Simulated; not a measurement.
# Se2K2V2, r2SCANh: a self-consistent calculation at fixed positions

Program: an electronic-structure code (development build), plane waves with its own PAW datasets. The cell is a known structure type with other elements put in, at an estimated volume. It was generated, and needn't be a real material.

## Input

Lengths are in Å, energies in eV and positions fractional. Keys for the starting density, mixing and convergence are left out.

```yaml
crystal:
  lattice:
    - [4.132431, 0.0, 0.0]
    - [-2.066215, 3.578794, 0.0]
    - [0.0, 0.0, 9.431433]
  atoms:
    - { symbol: Se, position: [0.3333, 0.6667, 0.25] }
    - { symbol: Se, position: [0.6666, 0.3333, 0.75] }
    - { symbol: K, position: [0.0, 0.0, 0.0] }
    - { symbol: K, position: [0.0, 0.0, 0.5] }
    - { symbol: V, position: [0.3333, 0.6667, 0.75], spin: 2.0 }
    - { symbol: V, position: [0.6666, 0.3333, 0.25], spin: -2.0 }
kpoints:
  mp_grid: { grid: [5, 5, 2], shift: [0, 0, 0] }
magnetization:
  spin_polarized: true
scf:
  occupations: { method: fermi_dirac, width: 0.0196 }
hamiltonian:
  pseudopotentials: { kind: paw }
  xc: r2scanh
basis:
  ecutwfc: 500
```

## Result

- Free energy: -19875.7037 eV per cell, -3312.6173 eV per atom (its zero depends on the PAW datasets)
- Energy extrapolated to zero smearing: -19875.7035 eV per cell
- Valence electrons: 76
- k-points at the start of the run: 26
- Spin: collinear
- Total spin moment of the cell: about 0.0 μB

Electrons near each atom are the smooth valence density's integral over a sphere (radii in Å: Se 1.40, K 1.40, V 1.40). The spheres may overlap, only waves up to 11 Å⁻¹ are summed, and the values aren't ionic charges. The spin moments are the program's own, from other spheres that don't overlap.

| Atom | Electrons | Spin moment, μB |
|---|---|---|
| Se 1 | 15.38 | 0.08 |
| Se 2 | 15.38 | -0.08 |
| K 3 | 7.92 | 0.00 |
| K 4 | 7.92 | 0.00 |
| V 5 | 12.29 | 2.67 |
| V 6 | 12.29 | -2.67 |

Long-wave Fourier components of the smooth valence density, as its integral over the cell times exp(-iG·r), in electrons:

| h k l | d, Å | Re | Im |
|---|---|---|---|
| 0 0 2 | 4.716 | -34.8 | 0.00 |
| 0 1 0 | 3.579 | -9.96 | 0.00 |
| 1 0 0 | 3.579 | -9.97 | -0.01 |
| 1 -1 0 | 3.579 | -9.97 | -0.01 |
| 0 1 1 | 3.346 | 4.59 | 0.00 |
| 0 1 -1 | 3.346 | -4.58 | 0.00 |
| 1 0 1 | 3.346 | -4.59 | 0.00 |
| 1 0 -1 | 3.346 | 4.58 | 0.00 |
| 1 -1 1 | 3.346 | 4.58 | 0.00 |
| 1 -1 -1 | 3.346 | -4.58 | 0.00 |
| 0 1 2 | 2.851 | 28.3 | 0.00 |
| 0 1 -2 | 2.851 | 28.3 | 0.00 |
| 1 0 2 | 2.851 | 28.3 | 0.01 |
| 1 0 -2 | 2.851 | 28.3 | 0.01 |

This state isn't known to be the ground state.
